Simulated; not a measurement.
# Cl2Ce2B2, a composed functional: a self-consistent calculation at fixed positions

Program: an electronic-structure code (development build), plane waves with its own PAW datasets. The cell is a known structure type with other elements put in, at an estimated volume. It was generated, and needn't be a real material.

## Input

Lengths are in Å, energies in eV and positions fractional. Keys for the starting density, mixing and convergence are left out.

```yaml
crystal:
  lattice:
    - [4.083964, 0.0, 0.0]
    - [0.0, 4.083964, 0.0]
    - [0.0, 0.0, 6.849379]
  atoms:
    - { symbol: Cl, position: [0.25, 0.25, 0.6299], spin: 0.0 }
    - { symbol: Cl, position: [0.75, 0.75, 0.3701], spin: 0.0 }
    - { symbol: Ce, position: [0.25, 0.25, 0.17482], spin: 1.0 }
    - { symbol: Ce, position: [0.75, 0.75, 0.82518], spin: 1.0 }
    - { symbol: B, position: [0.25, 0.75, 0.0], spin: 0.0 }
    - { symbol: B, position: [0.75, 0.25, 0.0], spin: 0.0 }
kpoints:
  mp_grid: { grid: [5, 5, 3], shift: [0, 0, 0] }
magnetization:
  spin_polarized: true
scf:
  occupations: { method: fermi_dirac }
hamiltonian:
  pseudopotentials: { kind: paw }
  xc: { exchange: pbesol, correlation: pbesol, exx: { coeff: 0.164 } }
basis:
  ecutwfc: 420
```

## Result

- Free energy: -15443.6479 eV per cell, -2573.9413 eV per atom (its zero depends on the PAW datasets)
- Energy extrapolated to zero smearing: -15443.6164 eV per cell
- Valence electrons: 44
- k-points at the start of the run: 12
- Spin: collinear
- Total spin moment of the cell: about 0.3 μB

Electrons near each atom are the smooth valence density's integral over a sphere (radii in Å: Cl 1.28, Ce 1.40, B 1.15). The spheres may overlap, only waves up to 11 Å⁻¹ are summed, and the values aren't ionic charges. The spin moments are the program's own, from other spheres that don't overlap.

| Atom | Electrons | Spin moment, μB |
|---|---|---|
| Cl 1 | 6.20 | 0.00 |
| Cl 2 | 6.20 | 0.00 |
| Ce 3 | 9.53 | 0.07 |
| Ce 4 | 9.53 | 0.07 |
| B 5 | 2.84 | 0.04 |
| B 6 | 2.84 | 0.04 |

Long-wave Fourier components of the smooth valence density, as its integral over the cell times exp(-iG·r), in electrons:

| h k l | d, Å | Re | Im |
|---|---|---|---|
| 0 0 1 | 6.849 | 5.81 | 0.00 |
| 0 1 1 | 3.508 | -3.89 | 0.00 |
| 0 1 -1 | 3.508 | 3.89 | 0.00 |
| 1 0 1 | 3.508 | -3.89 | 0.00 |
| 1 0 -1 | 3.508 | 3.89 | 0.00 |
| 0 0 2 | 3.425 | -3.14 | 0.00 |
| 1 1 0 | 2.888 | -12.4 | 0.00 |
| 1 -1 0 | 2.888 | 12.4 | 0.00 |
| 1 1 1 | 2.661 | 2.97 | 0.00 |
| 1 1 -1 | 2.661 | 2.97 | 0.00 |
| 1 -1 1 | 2.661 | -2.97 | 0.00 |
| 1 -1 -1 | 2.661 | -2.97 | 0.00 |
| 0 1 2 | 2.624 | -11.3 | 0.00 |
| 0 1 -2 | 2.624 | 11.3 | 0.00 |

This state isn't known to be the ground state. An open f shell has many self-consistent states, and a run often ends in a higher one.
